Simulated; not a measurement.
# H4B2N2, r2SCAN: a self-consistent calculation at fixed positions

Program: an electronic-structure code (development build), plane waves with its own PAW datasets. The cell is a known structure type with other elements put in, at an estimated volume. It was generated, and needn't be a real material.

## Input

Lengths are in Å, energies in eV and positions fractional. Keys for the starting density, mixing and convergence are left out.

```yaml
crystal:
  lattice:
    - [3.504962, 0.0, 0.0]
    - [0.0, 3.549346, 0.0]
    - [0.0, 0.0, 3.504173]
  atoms:
    - { symbol: H, position: [0.5, 0.255, 0.25] }
    - { symbol: H, position: [0.5, 0.745, 0.75] }
    - { symbol: B, position: [0.0, 0.748, 0.25] }
    - { symbol: B, position: [0.0, 0.252, 0.75] }
    - { symbol: "N", position: [0.258, 0.0, 0.0] }
    - { symbol: "N", position: [0.742, 0.0, 0.5] }
    - { symbol: H, position: [0.742, 0.5, 0.0] }
    - { symbol: H, position: [0.258, 0.5, 0.5] }
kpoints:
  mp_grid: { grid: [5, 5, 5], shift: [0.5, 0.5, 0.5] }
magnetization:
  spin_polarized: false
scf:
  occupations: { method: cold, width: 0.0273 }
  lower_state_search: "off"
hamiltonian:
  pseudopotentials: { kind: paw }
  xc: r2scan
basis:
  ecutwfc: 500
```

## Result

- Free energy: -1142.4524 eV per cell, -142.8066 eV per atom (its zero depends on the PAW datasets)
- Energy extrapolated to zero smearing: -1142.4524 eV per cell
- Valence electrons: 20
- k-points at the start of the run: 27
- Spin: not polarised

Electrons near each atom are the smooth valence density's integral over a sphere (radii in Å: H 0.66, B 1.15, N 1.02). The spheres may overlap, only waves up to 11 Å⁻¹ are summed, and the values aren't ionic charges.

| Atom | Electrons |
|---|---|
| H 1 | 0.55 |
| H 2 | 0.55 |
| B 3 | 3.39 |
| B 4 | 3.39 |
| N 5 | 5.16 |
| N 6 | 5.16 |
| H 7 | 0.71 |
| H 8 | 0.71 |

Long-wave Fourier components of the smooth valence density, as its integral over the cell times exp(-iG·r), in electrons:

| h k l | d, Å | Re | Im |
|---|---|---|---|
| 0 1 0 | 3.549 | 6.31 | 0.00 |
| 1 0 0 | 3.505 | 1.37 | 0.00 |
| 1 1 0 | 2.494 | -0.29 | 0.00 |
| 1 -1 0 | 2.494 | -0.29 | 0.00 |
| 0 1 1 | 2.494 | 0.74 | 0.00 |
| 0 1 -1 | 2.494 | -0.74 | 0.00 |
| 1 0 1 | 2.478 | 0.00 | -4.65 |
| 1 0 -1 | 2.478 | 0.00 | -4.65 |
| 1 1 1 | 2.032 | 1.63 | -5.28 |
| 1 1 -1 | 2.032 | -1.63 | -5.28 |
| 1 -1 1 | 2.032 | -1.63 | -5.28 |
| 1 -1 -1 | 2.032 | 1.63 | -5.28 |
| 0 2 0 | 1.775 | 2.97 | 0.00 |
| 2 0 0 | 1.752 | -2.85 | 0.00 |

This state isn't known to be the ground state.
